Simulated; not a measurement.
# SiRbPb3, r2SCAN: a self-consistent calculation at fixed positions

Program: an electronic-structure code (development build), plane waves with its own PAW datasets. The cell is a known structure type with other elements put in, at an estimated volume. It was generated, and needn't be a real material.

## Input

Lengths are in Å, energies in eV and positions fractional. Keys for the starting density, mixing and convergence are left out.

```yaml
crystal:
  lattice:
    - [5.600618, 0.0, 0.0]
    - [0.0, 5.600618, 0.0]
    - [0.0, 0.0, 5.600618]
  atoms:
    - { symbol: Si, position: [0.0, 0.0, 0.0] }
    - { symbol: Rb, position: [0.5, 0.5, 0.5] }
    - { symbol: Pb, position: [0.5, 0.0, 0.0] }
    - { symbol: Pb, position: [0.0, 0.5, 0.0] }
    - { symbol: Pb, position: [0.0, 0.0, 0.5] }
kpoints:
  mp_grid: { grid: [3, 3, 3], shift: [0.0, 0.0, 0.0] }
magnetization:
  spin_polarized: false
scf:
  occupations: { method: fermi_dirac }
  lower_state_search: "off"
hamiltonian:
  pseudopotentials: { kind: paw }
  xc: r2scan
basis:
  ecutwfc: 500
```

## Result

- Free energy: -39677.6233 eV per cell, -7935.5247 eV per atom (its zero depends on the PAW datasets)
- Energy extrapolated to zero smearing: -39677.5401 eV per cell
- Valence electrons: 55
- k-points at the start of the run: 4
- Spin: not polarised

Electrons near each atom are the smooth valence density's integral over a sphere (radii in Å: Si 1.40, Rb 1.40, Pb 1.40). The spheres may overlap, only waves up to 11 Å⁻¹ are summed, and the values aren't ionic charges.

| Atom | Electrons |
|---|---|
| Si 1 | 3.16 |
| Rb 2 | 7.46 |
| Pb 3 | 12.02 |
| Pb 4 | 12.02 |
| Pb 5 | 12.02 |

Long-wave Fourier components of the smooth valence density, as its integral over the cell times exp(-iG·r), in electrons:

| h k l | d, Å | Re | Im |
|---|---|---|---|
| 0 0 1 | 5.601 | 7.42 | 0.00 |
| 0 1 0 | 5.601 | 7.42 | 0.00 |
| 1 0 0 | 5.601 | 7.42 | 0.00 |
| 0 1 1 | 3.960 | -2.07 | 0.00 |
| 0 1 -1 | 3.960 | -2.07 | 0.00 |
| 1 0 1 | 3.960 | -2.07 | 0.00 |
| 1 0 -1 | 3.960 | -2.07 | 0.00 |
| 1 1 0 | 3.960 | -2.07 | 0.00 |
| 1 -1 0 | 3.960 | -2.07 | 0.00 |
| 1 1 1 | 3.233 | -27.4 | 0.00 |
| 1 1 -1 | 3.233 | -27.4 | 0.00 |
| 1 -1 1 | 3.233 | -27.4 | 0.00 |
| 1 -1 -1 | 3.233 | -27.4 | 0.00 |
| 0 0 2 | 2.800 | 25.3 | 0.00 |

This state isn't known to be the ground state.
